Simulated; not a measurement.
# O6Pb2TeMg, PBE: a self-consistent calculation at fixed positions

Program: an electronic-structure code (development build), plane waves with its own PAW datasets. The cell matches entry 1008898 of the Crystallography Open Database, at 1.029 times its volume per atom.

## Input

Lengths are in Å, energies in eV and positions fractional. Keys for the starting density, mixing and convergence are left out.

```yaml
crystal:
  lattice:
    - [0.0, 4.036613, 4.036613]
    - [4.036613, 0.0, 4.036613]
    - [4.036613, 4.036613, 0.0]
  atoms:
    - { symbol: O, position: [0.7392, 0.2608, 0.2608] }
    - { symbol: O, position: [0.2608, 0.7392, 0.2608] }
    - { symbol: O, position: [0.2608, 0.7392, 0.7392] }
    - { symbol: O, position: [0.7392, 0.2608, 0.7392] }
    - { symbol: O, position: [0.2608, 0.2608, 0.7392] }
    - { symbol: O, position: [0.7392, 0.7392, 0.2608] }
    - { symbol: Pb, position: [0.25, 0.25, 0.25] }
    - { symbol: Pb, position: [0.75, 0.75, 0.75] }
    - { symbol: Te, position: [0.5, 0.5, 0.5] }
    - { symbol: Mg, position: [0.0, 0.0, 0.0] }
kpoints:
  mp_grid: { grid: [4, 4, 4], shift: [0.0, 0.0, 0.0] }
magnetization:
  spin_polarized: false
scf:
  occupations: { method: fermi_dirac }
  lower_state_search: "off"
hamiltonian:
  pseudopotentials: { kind: paw }
  xc: pbe
basis:
  ecutwfc: 420
```

## Result

- Free energy: -36120.4654 eV per cell, -3612.0465 eV per atom (its zero depends on the PAW datasets)
- Energy extrapolated to zero smearing: -36120.4654 eV per cell
- Valence electrons: 90
- k-points at the start of the run: 8
- Spin: not polarised

Electrons near each atom are the smooth valence density's integral over a sphere (radii in Å: O 0.95, Pb 1.40, Te 1.40, Mg 1.40). The spheres may overlap, only waves up to 11 Å⁻¹ are summed, and the values aren't ionic charges.

| Atom | Electrons |
|---|---|
| O 1 | 5.72 |
| O 2 | 5.72 |
| O 3 | 5.72 |
| O 4 | 5.72 |
| O 5 | 5.72 |
| O 6 | 5.72 |
| Pb 7 | 11.74 |
| Pb 8 | 11.74 |
| Te 9 | 15.33 |
| Mg 10 | 9.42 |

Long-wave Fourier components of the smooth valence density, as its integral over the cell times exp(-iG·r), in electrons:

| h k l | d, Å | Re | Im |
|---|---|---|---|
| 0 0 1 | 4.661 | -6.01 | 0.00 |
| 0 1 0 | 4.661 | -6.01 | 0.00 |
| 1 0 0 | 4.661 | -6.01 | 0.00 |
| 1 1 1 | 4.661 | -6.01 | 0.00 |
| 0 1 1 | 4.037 | 10.6 | 0.00 |
| 1 0 1 | 4.037 | 10.6 | 0.00 |
| 1 1 0 | 4.037 | 10.6 | 0.00 |
| 0 1 -1 | 2.854 | 21.2 | 0.00 |
| 1 0 -1 | 2.854 | 21.2 | 0.00 |
| 1 1 2 | 2.854 | 21.2 | 0.00 |
| 1 2 1 | 2.854 | 21.2 | 0.00 |
| 1 -1 0 | 2.854 | 21.2 | 0.00 |
| 2 1 1 | 2.854 | 21.2 | 0.00 |
| 1 2 2 | 2.434 | -0.63 | 0.00 |

This state isn't known to be the ground state.
